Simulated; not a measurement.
# SnKNa2O2, r2SCAN: a self-consistent calculation at fixed positions

Program: an electronic-structure code (development build), plane waves with its own PAW datasets. The cell is a known structure type with other elements put in, then strained and with its atoms displaced. It was generated, and needn't be a real material.

## Input

Lengths are in Å, energies in eV and positions fractional. Keys for the starting density, mixing and convergence are left out.

```yaml
crystal:
  lattice:
    - [0.010167, 4.429399, -0.005216]
    - [4.417134, 0.010167, -0.013201]
    - [2.230264, 2.226348, -5.632793]
  atoms:
    - { symbol: Sn, position: [0.00056, 0.962051, 0.007053] }
    - { symbol: K, position: [0.57822, 0.593934, 0.845983] }
    - { symbol: Na, position: [0.277327, 0.758626, 0.489575] }
    - { symbol: Na, position: [0.737864, 0.250591, 0.447593] }
    - { symbol: O, position: [0.825087, 0.801015, 0.361539] }
    - { symbol: O, position: [0.13808, 0.164455, 0.667061] }
kpoints:
  mp_grid: { grid: [5, 5, 3], shift: [0.5, 0.0, 0.0] }
magnetization:
  spin_polarized: false
scf:
  occupations: { method: methfessel_paxton, width: 0.0982 }
  lower_state_search: "off"
hamiltonian:
  pseudopotentials: { kind: paw }
  xc: r2scan
basis:
  ecutwfc: 500
```

## Result

- Free energy: -11695.6121 eV per cell, -1949.2687 eV per atom (its zero depends on the PAW datasets)
- Energy extrapolated to zero smearing: -11695.6122 eV per cell
- Valence electrons: 53
- k-points at the start of the run: 38
- Spin: not polarised

Electrons near each atom are the smooth valence density's integral over a sphere (radii in Å: Sn 1.40, K 1.40, Na 1.40, O 0.95). The spheres may overlap, only waves up to 11 Å⁻¹ are summed, and the values aren't ionic charges.

| Atom | Electrons |
|---|---|
| Sn 1 | 12.59 |
| K 2 | 7.93 |
| Na 3 | 8.42 |
| Na 4 | 8.43 |
| O 5 | 5.71 |
| O 6 | 5.68 |

Long-wave Fourier components of the smooth valence density, as its integral over the cell times exp(-iG·r), in electrons:

| h k l | d, Å | Re | Im |
|---|---|---|---|
| 0 0 1 | 5.623 | -6.30 | 2.91 |
| 1 0 1 | 4.125 | 12.1 | -2.80 |
| 0 1 1 | 4.120 | 7.15 | -0.67 |
| 1 0 0 | 4.118 | 8.64 | 3.73 |
| 0 1 0 | 4.103 | 9.31 | 6.44 |
| 1 1 1 | 3.135 | 9.72 | 0.70 |
| 1 -1 0 | 3.120 | 9.02 | -1.21 |
| 0 1 2 | 2.867 | 1.23 | -1.53 |
| 1 0 2 | 2.865 | -6.12 | -6.67 |
| 1 0 -1 | 2.858 | -1.56 | 3.27 |
| 0 1 -1 | 2.850 | 0.17 | 4.98 |
| 0 0 2 | 2.812 | 14.9 | 9.10 |
| 1 1 2 | 2.745 | 16.2 | 8.07 |
| 1 -1 -1 | 2.732 | 18.9 | -8.18 |

This state isn't known to be the ground state.
